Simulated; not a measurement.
# Os2Si2B, PBE: a self-consistent calculation at fixed positions

Program: an electronic-structure code (development build), plane waves with its own PAW datasets. The cell is a known structure type with other elements put in, then strained and with its atoms displaced. It was generated, and needn't be a real material.

## Input

Lengths are in Å, energies in eV and positions fractional. Keys for the starting density, mixing and convergence are left out.

```yaml
crystal:
  lattice:
    - [3.818634, 0.000325, 0.002957]
    - [0.000325, 3.821613, -0.003471]
    - [0.004011, -0.004709, 5.185368]
  atoms:
    - { symbol: Os, position: [0.043149, 0.493502, 0.48682] }
    - { symbol: Os, position: [0.481349, 0.979893, 0.479925] }
    - { symbol: Si, position: [0.497876, 0.485798, 0.29614] }
    - { symbol: Si, position: [0.554803, 0.526119, 0.725459] }
    - { symbol: B, position: [0.974121, 0.05803, 0.991706] }
kpoints:
  mp_grid: { grid: [5, 5, 4], shift: [0.5, 0.0, 0.0] }
magnetization:
  spin_polarized: false
scf:
  occupations: { method: fermi_dirac }
  lower_state_search: "off"
hamiltonian:
  pseudopotentials: { kind: paw }
  xc: pbe
basis:
  ecutwfc: 420
```

## Result

- Free energy: -24186.3126 eV per cell, -4837.2625 eV per atom (its zero depends on the PAW datasets)
- Energy extrapolated to zero smearing: -24186.2755 eV per cell
- Valence electrons: 43
- k-points at the start of the run: 51
- Spin: not polarised

Electrons near each atom are the smooth valence density's integral over a sphere (radii in Å: Os 1.40, Si 1.40, B 1.15). The spheres may overlap, only waves up to 11 Å⁻¹ are summed, and the values aren't ionic charges.

| Atom | Electrons |
|---|---|
| Os 1 | 15.76 |
| Os 2 | 15.73 |
| Si 3 | 5.64 |
| Si 4 | 4.50 |
| B 5 | 1.98 |

Long-wave Fourier components of the smooth valence density, as its integral over the cell times exp(-iG·r), in electrons:

| h k l | d, Å | Re | Im |
|---|---|---|---|
| 0 0 1 | 5.185 | -25.0 | -2.56 |
| 0 1 0 | 3.822 | -2.06 | 0.54 |
| 1 0 0 | 3.819 | -2.16 | -3.49 |
| 0 1 -1 | 3.079 | 2.10 | -0.95 |
| 1 0 1 | 3.077 | 1.36 | 4.31 |
| 0 1 1 | 3.074 | 1.81 | -1.57 |
| 1 0 -1 | 3.073 | 2.90 | 3.17 |
| 1 1 0 | 2.701 | -13.4 | -0.55 |
| 1 -1 0 | 2.701 | -13.5 | 2.94 |
| 0 0 2 | 2.593 | 14.8 | 3.49 |
| 1 -1 1 | 2.398 | 13.9 | -0.44 |
| 1 1 -1 | 2.396 | 13.5 | -1.39 |
| 1 1 1 | 2.396 | 13.9 | 1.39 |
| 1 -1 -1 | 2.393 | 13.4 | -3.31 |

This state isn't known to be the ground state.
